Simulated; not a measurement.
# Zr2S2Ge2, PBE: a self-consistent calculation at fixed positions

Program: an electronic-structure code (development build), plane waves with its own PAW datasets. The cell is strained, with displaced atoms. It was generated, and needn't be a real material.

## Input

Lengths are in Å, energies in eV and positions fractional. Keys for the starting density, mixing and convergence are left out.

```yaml
crystal:
  lattice:
    - [3.616478, 0.004204, -0.031508]
    - [0.004204, 3.727316, -0.004822]
    - [-0.06968, -0.010665, 8.144594]
  atoms:
    - { symbol: Zr, position: [0.007122, 0.517225, 0.281147] }
    - { symbol: Zr, position: [0.476641, 0.004865, 0.724381] }
    - { symbol: S, position: [0.015865, 0.515652, 0.627992] }
    - { symbol: S, position: [0.453316, 0.992311, 0.388423] }
    - { symbol: Ge, position: [0.000624, 0.996436, 0.999438] }
    - { symbol: Ge, position: [0.522276, 0.485651, 0.999387] }
kpoints:
  mp_grid: { grid: [5, 5, 3], shift: [0.5, 0.0, 0.5] }
magnetization:
  spin_polarized: false
scf:
  occupations: { method: fermi_dirac, width: 0.0279 }
  lower_state_search: "off"
hamiltonian:
  pseudopotentials: { kind: paw }
  xc: pbe
basis:
  ecutwfc: 420
```

## Result

- Free energy: -18768.4755 eV per cell, -3128.0793 eV per atom (its zero depends on the PAW datasets)
- Energy extrapolated to zero smearing: -18768.4754 eV per cell
- Valence electrons: 64
- k-points at the start of the run: 38
- Spin: not polarised

Electrons near each atom are the smooth valence density's integral over a sphere (radii in Å: Zr 1.40, S 1.32, Ge 1.40). The spheres may overlap, only waves up to 11 Å⁻¹ are summed, and the values aren't ionic charges.

| Atom | Electrons |
|---|---|
| Zr 1 | 9.96 |
| Zr 2 | 10.00 |
| S 3 | 5.45 |
| S 4 | 5.46 |
| Ge 5 | 13.20 |
| Ge 6 | 13.19 |

Long-wave Fourier components of the smooth valence density, as its integral over the cell times exp(-iG·r), in electrons:

| h k l | d, Å | Re | Im |
|---|---|---|---|
| 0 0 1 | 8.144 | 14.7 | 0.57 |
| 0 0 2 | 4.072 | 8.19 | 0.62 |
| 0 1 0 | 3.727 | 0.11 | 0.38 |
| 1 0 0 | 3.616 | 0.29 | -1.30 |
| 0 1 -1 | 3.393 | -0.77 | -10.0 |
| 0 1 1 | 3.386 | 0.83 | 7.68 |
| 1 0 -1 | 3.326 | -0.31 | 11.3 |
| 1 0 1 | 3.284 | 0.28 | -6.13 |
| 0 1 -2 | 2.753 | 0.48 | -1.85 |
| 0 1 2 | 2.746 | 0.19 | -0.15 |
| 1 0 -2 | 2.727 | -0.53 | 2.82 |
| 0 0 3 | 2.715 | 25.9 | -0.49 |
| 1 0 2 | 2.681 | 0.01 | 1.44 |
| 1 1 0 | 2.598 | 4.24 | -0.37 |

This state isn't known to be the ground state.
